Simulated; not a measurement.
# Se6Cl2Ag2Bi4Te, a composed functional: a self-consistent calculation at fixed positions

Program: an electronic-structure code (development build), plane waves with its own PAW datasets. The cell is a crystal's, with a point defect. It was generated, and needn't be a real material.

## Input

Lengths are in Å, energies in eV and positions fractional. Keys for the starting density, mixing and convergence are left out.

```yaml
crystal:
  lattice:
    - [7.98783, 0.032618, 0.115777]
    - [0.016799, 4.184113, 0.076754]
    - [-2.573889, 0.19063, 10.901564]
  atoms:
    - { symbol: Se, position: [0.062285, 0.2434, 0.154588] }
    - { symbol: Se, position: [0.945272, 0.767366, 0.843419] }
    - { symbol: Se, position: [0.204509, 0.266938, 0.674231] }
    - { symbol: Se, position: [0.808348, 0.730617, 0.337414] }
    - { symbol: Cl, position: [0.591276, 0.248905, 0.902746] }
    - { symbol: Cl, position: [0.414616, 0.745465, 0.106894] }
    - { symbol: Ag, position: [0.055557, 0.243116, 0.425708] }
    - { symbol: Ag, position: [0.94126, 0.743219, 0.584693] }
    - { symbol: Se, position: [0.682517, 0.272822, 0.592831] }
    - { symbol: Se, position: [0.315374, 0.771115, 0.419043] }
    - { symbol: Bi, position: [0.538481, 0.247495, 0.340405] }
    - { symbol: Bi, position: [0.461144, 0.745561, 0.647455] }
    - { symbol: Bi, position: [0.187074, 0.254271, 0.931847] }
    - { symbol: Bi, position: [0.810195, 0.756487, 0.06421] }
    - { symbol: Te, position: [0.557805, 0.263199, 0.088395] }
kpoints:
  mp_grid: { grid: [3, 4, 2], shift: [0.0, 0.0, 0.5] }
magnetization:
  spin_polarized: false
scf:
  occupations: { method: fermi_dirac }
  lower_state_search: "off"
hamiltonian:
  pseudopotentials: { kind: paw }
  xc: { exchange: r2scan, correlation: pbesol }
basis:
  ecutwfc: 500
```

## Result

- Free energy: -107009.9464 eV per cell, -7133.9964 eV per atom (its zero depends on the PAW datasets)
- Energy extrapolated to zero smearing: -107009.8520 eV per cell
- Valence electrons: 224
- k-points at the start of the run: 12
- Spin: not polarised

Electrons near each atom are the smooth valence density's integral over a sphere (radii in Å: Se 1.40, Cl 1.28, Ag 1.40, Bi 1.40, Te 1.40). The spheres may overlap, only waves up to 11 Å⁻¹ are summed, and the values aren't ionic charges.

| Atom | Electrons |
|---|---|
| Se 1 | 14.98 |
| Se 2 | 14.99 |
| Se 3 | 15.06 |
| Se 4 | 15.03 |
| Cl 5 | 6.50 |
| Cl 6 | 6.48 |
| Ag 7 | 17.90 |
| Ag 8 | 17.91 |
| Se 9 | 15.06 |
| Se 10 | 15.10 |
| Bi 11 | 12.67 |
| Bi 12 | 12.70 |
| Bi 13 | 12.63 |
| Bi 14 | 12.73 |
| Te 15 | 14.61 |

Long-wave Fourier components of the smooth valence density, as its integral over the cell times exp(-iG·r), in electrons:

| h k l | d, Å | Re | Im |
|---|---|---|---|
| 0 0 1 | 10.932 | -23.3 | -5.95 |
| 1 0 0 | 7.800 | 18.7 | 4.63 |
| 1 0 -1 | 7.118 | -13.4 | -3.60 |
| 1 0 1 | 5.786 | 4.58 | 11.6 |
| 0 0 2 | 5.466 | 22.4 | -13.7 |
| 1 0 -2 | 5.014 | -6.75 | -10.5 |
| 0 1 0 | 4.182 | -2.19 | -12.0 |
| 1 0 2 | 4.081 | 10.8 | 13.6 |
| 0 1 1 | 3.954 | -6.99 | -13.0 |
| 2 0 -1 | 3.953 | 4.04 | -3.40 |
| 2 0 0 | 3.900 | 19.8 | -6.92 |
| 0 1 -1 | 3.859 | 10.5 | -9.63 |
| 1 1 0 | 3.711 | -22.3 | 8.21 |
| 1 -1 0 | 3.661 | 26.1 | -14.0 |

This state isn't known to be the ground state.
